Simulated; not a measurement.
# NiHo, r2SCAN0: a self-consistent calculation at fixed positions

Program: an electronic-structure code (development build), plane waves with its own PAW datasets. The cell is a known structure type with other elements put in, at an estimated volume. It was generated, and needn't be a real material.

## Input

Lengths are in Å, energies in eV and positions fractional. Keys for the starting density, mixing and convergence are left out.

```yaml
crystal:
  lattice:
    - [3.56482669, 0.0, 0.0]
    - [0.0, 3.56482669, 0.0]
    - [0.0, 0.0, 3.56482669]
  atoms:
    - { symbol: Ni, position: [0.5, 0.5, 0.5], spin: 2.0 }
    - { symbol: Ho, position: [0.0, 0.0, 0.0], spin: -4.0 }
kpoints:
  mp_grid: { grid: [5, 5, 5], shift: [0, 0, 0] }
magnetization:
  spin_polarized: true
scf:
  occupations: { method: fermi_dirac }
hamiltonian:
  pseudopotentials: { kind: paw }
  xc: r2scan0
basis:
  ecutwfc: 500
```

## Result

- Free energy: -17171.4430 eV per cell, -8585.7215 eV per atom (its zero depends on the PAW datasets)
- Energy extrapolated to zero smearing: -17171.4402 eV per cell
- Valence electrons: 39
- k-points at the start of the run: 10
- Spin: collinear
- Total spin moment of the cell: about -3.0 μB

Electrons near each atom are the smooth valence density's integral over a sphere (radii in Å: Ni 1.38, Ho 1.40). The spheres may overlap, only waves up to 11 Å⁻¹ are summed, and the values aren't ionic charges. The spin moments are the program's own, from other spheres that don't overlap.

| Atom | Electrons | Spin moment, μB |
|---|---|---|
| Ni 1 | 17.18 | 1.48 |
| Ho 2 | 18.71 | -4.16 |

Long-wave Fourier components of the smooth valence density, as the integral over the cell of the density times exp(-iG·r), in electrons:

| h k l | d, Å | Re | Im |
|---|---|---|---|
| 0 0 1 | 3.565 | 0.24 | 0.00 |
| 0 1 0 | 3.565 | 0.24 | 0.00 |
| 1 0 0 | 3.565 | 0.25 | 0.00 |
| 0 1 1 | 2.521 | 23.9 | 0.00 |
| 0 1 -1 | 2.521 | 23.9 | 0.00 |
| 1 0 1 | 2.521 | 23.9 | 0.00 |
| 1 0 -1 | 2.521 | 23.9 | 0.00 |
| 1 1 0 | 2.521 | 23.9 | 0.00 |
| 1 -1 0 | 2.521 | 23.9 | 0.00 |
| 1 1 1 | 2.058 | -0.95 | 0.00 |
| 1 1 -1 | 2.058 | -0.95 | 0.00 |
| 1 -1 1 | 2.058 | -0.95 | 0.00 |
| 1 -1 -1 | 2.058 | -0.95 | 0.00 |
| 0 0 2 | 1.782 | 17.4 | 0.00 |

This state isn't known to be the ground state. A hybrid can settle in a wrong state on a partly filled d or f shell, so these values are doubtful.
